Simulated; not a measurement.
# Be2O2, r2SCAN: a self-consistent calculation at fixed positions

Program: an electronic-structure code (development build), plane waves with its own PAW datasets. The cell matches entry 9016524 of the Crystallography Open Database, at 1.018 times its volume per atom.

## Input

Lengths are in Å, energies in eV and positions fractional. Keys for the starting density, mixing and convergence are left out.

```yaml
crystal:
  lattice:
    - [2.70421965, 0.0, 0.0]
    - [-1.35210982, 2.34192684, 0.0]
    - [0.0, 0.0, 4.38722746]
  atoms:
    - { symbol: Be, position: [0.33333, 0.66667, 0.0] }
    - { symbol: Be, position: [0.66666, 0.33333, 0.5] }
    - { symbol: O, position: [0.33333, 0.66667, 0.379] }
    - { symbol: O, position: [0.66666, 0.33333, 0.879] }
kpoints:
  mp_grid: { grid: [8, 8, 4], shift: [0.0, 0.0, 0.5] }
magnetization:
  spin_polarized: false
scf:
  occupations: { method: fermi_dirac }
  lower_state_search: "off"
hamiltonian:
  pseudopotentials: { kind: paw }
  xc: r2scan
basis:
  ecutwfc: 500
```

## Result

- Free energy: -1330.5475 eV per cell, -332.6369 eV per atom (its zero depends on the PAW datasets)
- Energy extrapolated to zero smearing: -1330.5475 eV per cell
- Valence electrons: 16
- k-points at the start of the run: 20
- Spin: not polarised

Electrons near each atom are the smooth valence density's integral over a sphere (radii in Å: Be 1.31, O 0.95). The spheres may overlap, only waves up to 11 Å⁻¹ are summed, and the values aren't ionic charges.

| Atom | Electrons |
|---|---|
| Be 1 | 4.36 |
| Be 2 | 4.36 |
| O 3 | 5.97 |
| O 4 | 5.97 |

Long-wave Fourier components of the smooth valence density, as its integral over the cell times exp(-iG·r), in electrons:

| h k l | d, Å | Re | Im |
|---|---|---|---|
| 0 1 0 | 2.342 | -4.01 | 0.00 |
| 1 0 0 | 2.342 | -4.01 | 0.00 |
| 1 -1 0 | 2.342 | -4.01 | 0.00 |
| 0 0 2 | 2.194 | 0.70 | 7.02 |
| 0 1 1 | 2.066 | 3.88 | -3.86 |
| 0 1 -1 | 2.066 | -3.88 | -3.86 |
| 1 0 1 | 2.066 | -3.88 | 3.86 |
| 1 0 -1 | 2.066 | 3.88 | 3.86 |
| 1 -1 1 | 2.066 | 3.88 | -3.86 |
| 1 -1 -1 | 2.066 | -3.88 | -3.86 |
| 0 1 2 | 1.601 | -0.11 | -2.08 |
| 0 1 -2 | 1.601 | -0.11 | 2.08 |
| 1 0 2 | 1.601 | -0.11 | -2.08 |
| 1 0 -2 | 1.601 | -0.11 | 2.08 |

This state isn't known to be the ground state.
